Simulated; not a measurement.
# CrF3K, PBE +U: a self-consistent calculation at fixed positions

Program: an electronic-structure code (development build), plane waves with its own PAW datasets. The cell is a known structure type with other elements put in, at an estimated volume. It was generated, and needn't be a real material.

## Input

Lengths are in Å, energies in eV and positions fractional. Keys for the starting density, mixing and convergence are left out.

```yaml
crystal:
  lattice:
    - [4.32934915, 0.0, 0.0]
    - [0.0, 4.32934915, 0.0]
    - [0.0, 0.0, 4.32934915]
  symmetry: { detect: false, time_reversal: true }
  atoms:
    - { symbol: Cr, position: [0.0, 0.0, 0.0], spin: 4.0 }
    - { symbol: F, position: [0.5, 0.0, 0.0] }
    - { symbol: F, position: [0.0, 0.5, 0.0] }
    - { symbol: F, position: [0.0, 0.0, 0.5] }
    - { symbol: K, position: [0.5, 0.5, 0.5] }
kpoints:
  mp_grid: { grid: [4, 4, 4], shift: [0.5, 0.5, 0.5] }
magnetization:
  spin_polarized: true
scf:
  occupations: { method: gaussian, width: 0.0143 }
  lower_state_search: "off"
hamiltonian:
  pseudopotentials: { kind: paw }
  xc: pbe
  hubbard:
    projectors: all-electron-ortho-atomic
    sites: [{ l: d, u_eff: 3.01, site: 0 }]
basis:
  ecutwfc: 420
```

## Result

- Free energy: -7343.4811 eV per cell, -1468.6962 eV per atom (its zero depends on the PAW datasets)
- Energy extrapolated to zero smearing: -7343.4811 eV per cell
- Valence electrons: 44
- k-points at the start of the run: 32
- Spin: collinear
- Total spin moment of the cell: about 4.0 μB

Electrons near each atom are the smooth valence density's integral over a sphere (radii in Å: Cr 1.40, F 0.96, K 1.40). The spheres may overlap, only waves up to 11 Å⁻¹ are summed, and the values aren't ionic charges. The spin moments are the program's own, from other spheres that don't overlap.

| Atom | Electrons | Spin moment, μB |
|---|---|---|
| Cr 1 | 12.93 | 3.30 |
| F 2 | 6.69 | 0.00 |
| F 3 | 6.70 | 0.04 |
| F 4 | 6.70 | 0.04 |
| K 5 | 7.79 | 0.00 |

Eigenvalues of the Hubbard occupation matrices (spin up; spin down):

- Cr 1 3d: 0.14 0.97 0.99 0.99 0.99; 0.04 0.04 0.04 0.08 0.09

Long-wave Fourier components of the smooth valence density, as its integral over the cell times exp(-iG·r), in electrons:

| h k l | d, Å | Re | Im |
|---|---|---|---|
| 0 0 1 | 4.329 | 10.9 | 0.00 |
| 0 1 0 | 4.329 | 10.9 | 0.00 |
| 1 0 0 | 4.329 | 11.0 | 0.00 |
| 0 1 1 | 3.061 | 8.91 | 0.00 |
| 0 1 -1 | 3.061 | 8.91 | 0.00 |
| 1 0 1 | 3.061 | 9.01 | 0.00 |
| 1 0 -1 | 3.061 | 9.01 | 0.00 |
| 1 1 0 | 3.061 | 9.00 | 0.00 |
| 1 -1 0 | 3.061 | 9.00 | 0.00 |
| 1 1 1 | 2.500 | -10.6 | 0.00 |
| 1 1 -1 | 2.500 | -10.6 | 0.00 |
| 1 -1 1 | 2.500 | -10.6 | 0.00 |
| 1 -1 -1 | 2.500 | -10.6 | 0.00 |
| 0 0 2 | 2.165 | 23.6 | 0.00 |

This state isn't known to be the ground state.
